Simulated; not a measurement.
# Ba2CaWO6, PBE: a self-consistent calculation at fixed positions

Program: an electronic-structure code (development build), plane waves with its own PAW datasets. The cell is strained, with displaced atoms. It was generated, and needn't be a real material.

## Input

Lengths are in Å, energies in eV and positions fractional. Keys for the starting density, mixing and convergence are left out.

```yaml
crystal:
  lattice:
    - [0.008093, 5.995313, -0.010667]
    - [6.002178, 0.008093, -0.010617]
    - [3.012647, 3.00925, -4.266052]
  atoms:
    - { symbol: Ba, position: [0.783874, 0.30956, 0.440424] }
    - { symbol: Ba, position: [0.268094, 0.714581, 0.512967] }
    - { symbol: Ca, position: [0.968769, 0.016884, 0.997762] }
    - { symbol: W, position: [0.50972, 0.506549, 0.981399] }
    - { symbol: O, position: [0.330215, 0.275037, 0.434971] }
    - { symbol: O, position: [0.709861, 0.745216, 0.516584] }
    - { symbol: O, position: [0.271345, 0.257108, 0.991671] }
    - { symbol: O, position: [0.216455, 0.728541, 0.024485] }
    - { symbol: O, position: [0.744147, 0.737131, 0.965043] }
    - { symbol: O, position: [0.762321, 0.273346, 0.021219] }
kpoints:
  mp_grid: { grid: [4, 4, 4], shift: [0.5, 0.5, 0.0] }
magnetization:
  spin_polarized: false
scf:
  occupations: { method: fermi_dirac }
  lower_state_search: "off"
hamiltonian:
  pseudopotentials: { kind: paw }
  xc: pbe
basis:
  ecutwfc: 420
```

## Result

- Free energy: -27516.6380 eV per cell, -2751.6638 eV per atom (its zero depends on the PAW datasets)
- Energy extrapolated to zero smearing: -27516.6380 eV per cell
- Valence electrons: 80
- k-points at the start of the run: 32
- Spin: not polarised

Electrons near each atom are the smooth valence density's integral over a sphere (radii in Å: Ba 1.40, Ca 1.40, W 1.40, O 0.95). The spheres may overlap, only waves up to 11 Å⁻¹ are summed, and the values aren't ionic charges.

| Atom | Electrons |
|---|---|
| Ba 1 | 7.40 |
| Ba 2 | 7.37 |
| Ca 3 | 9.00 |
| W 4 | 12.81 |
| O 5 | 5.68 |
| O 6 | 5.69 |
| O 7 | 5.65 |
| O 8 | 5.61 |
| O 9 | 5.72 |
| O 10 | 5.71 |

Long-wave Fourier components of the smooth valence density, as the integral over the cell of the density times exp(-iG·r), in electrons:

| h k l | d, Å | Re | Im |
|---|---|---|---|
| 0 1 1 | 4.913 | -6.58 | -1.59 |
| 1 0 1 | 4.910 | 0.43 | 0.67 |
| 0 1 0 | 4.897 | -9.70 | -0.06 |
| 1 0 0 | 4.893 | -5.56 | 2.63 |
| 0 0 1 | 4.255 | 16.8 | -2.04 |
| 1 1 1 | 4.247 | 16.0 | -0.43 |
| 1 -1 0 | 4.236 | 15.8 | 0.76 |
| 1 1 2 | 3.014 | 10.8 | -3.14 |
| 1 -1 1 | 3.002 | 9.47 | 3.29 |
| 1 -1 -1 | 3.002 | 11.5 | -3.06 |
| 0 2 1 | 3.001 | 10.7 | -0.85 |
| 1 1 0 | 2.999 | 10.8 | 0.60 |
| 2 0 1 | 2.998 | 9.41 | -0.03 |
| 0 1 2 | 2.568 | 0.45 | -0.82 |

This state isn't known to be the ground state.
